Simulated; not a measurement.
# Bi2TaGeTe4, a composed functional: a self-consistent calculation at fixed positions

Program: an electronic-structure code (development build), plane waves with its own PAW datasets. The cell is a known structure type with other elements put in, at an estimated volume. It was generated, and needn't be a real material.

## Input

Lengths are in Å, energies in eV and positions fractional. Keys for the starting density, mixing and convergence are left out.

```yaml
crystal:
  lattice:
    - [-4.225305, 4.225305, 3.502893]
    - [4.225305, -4.225305, 3.502893]
    - [4.225305, 4.225305, -3.502893]
  atoms:
    - { symbol: Bi, position: [0.5, 0.0, 0.5] }
    - { symbol: Bi, position: [0.0, 0.5, 0.5] }
    - { symbol: Ta, position: [0.5, 0.5, 0.0] }
    - { symbol: Ge, position: [0.0, 0.0, 0.0] }
    - { symbol: Te, position: [0.40448, 0.40448, 0.34576] }
    - { symbol: Te, position: [0.59552, 0.94128, 0.0] }
    - { symbol: Te, position: [0.05872, 0.05872, 0.65424] }
    - { symbol: Te, position: [0.94128, 0.59552, 0.0] }
kpoints:
  mp_grid: { grid: [4, 4, 3], shift: [0.5, 0.5, 0.0] }
magnetization:
  spin_polarized: false
scf:
  occupations: { method: fermi_dirac }
  lower_state_search: "off"
hamiltonian:
  pseudopotentials: { kind: paw }
  xc: { exchange: r2scan, correlation: pbe }
basis:
  ecutwfc: 500
```

## Result

- Free energy: -67037.9834 eV per cell, -8379.7479 eV per atom (its zero depends on the PAW datasets)
- Energy extrapolated to zero smearing: -67037.9000 eV per cell
- Valence electrons: 121
- k-points at the start of the run: 16
- Spin: not polarised

Electrons near each atom are the smooth valence density's integral over a sphere (radii in Å: Bi 1.40, Ta 1.40, Ge 1.40, Te 1.40). The spheres may overlap, only waves up to 11 Å⁻¹ are summed, and the values aren't ionic charges.

| Atom | Electrons |
|---|---|
| Bi 1 | 12.65 |
| Bi 2 | 12.65 |
| Ta 3 | 10.91 |
| Ge 4 | 12.96 |
| Te 5 | 14.11 |
| Te 6 | 14.11 |
| Te 7 | 14.11 |
| Te 8 | 14.11 |

Long-wave Fourier components of the smooth valence density, as its integral over the cell times exp(-iG·r), in electrons:

| h k l | d, Å | Re | Im |
|---|---|---|---|
| 0 0 1 | 5.976 | 10.1 | 0.00 |
| 1 -1 0 | 5.976 | 10.1 | 0.00 |
| 0 1 0 | 5.393 | 4.81 | 0.00 |
| 0 1 -1 | 5.393 | 4.81 | 0.00 |
| 1 0 0 | 5.393 | 4.81 | 0.00 |
| 1 0 -1 | 5.393 | 4.81 | 0.00 |
| 1 -1 1 | 4.225 | 14.2 | 0.00 |
| 1 -1 -1 | 4.225 | 14.2 | 0.00 |
| 1 1 -1 | 3.503 | -5.16 | 0.00 |
| 0 1 1 | 3.326 | 1.66 | 29.6 |
| 0 1 -2 | 3.326 | 1.67 | 29.6 |
| 1 0 1 | 3.326 | 1.66 | 29.6 |
| 1 0 -2 | 3.326 | 1.67 | 29.6 |
| 1 -2 0 | 3.326 | 1.66 | 29.6 |

This state isn't known to be the ground state.
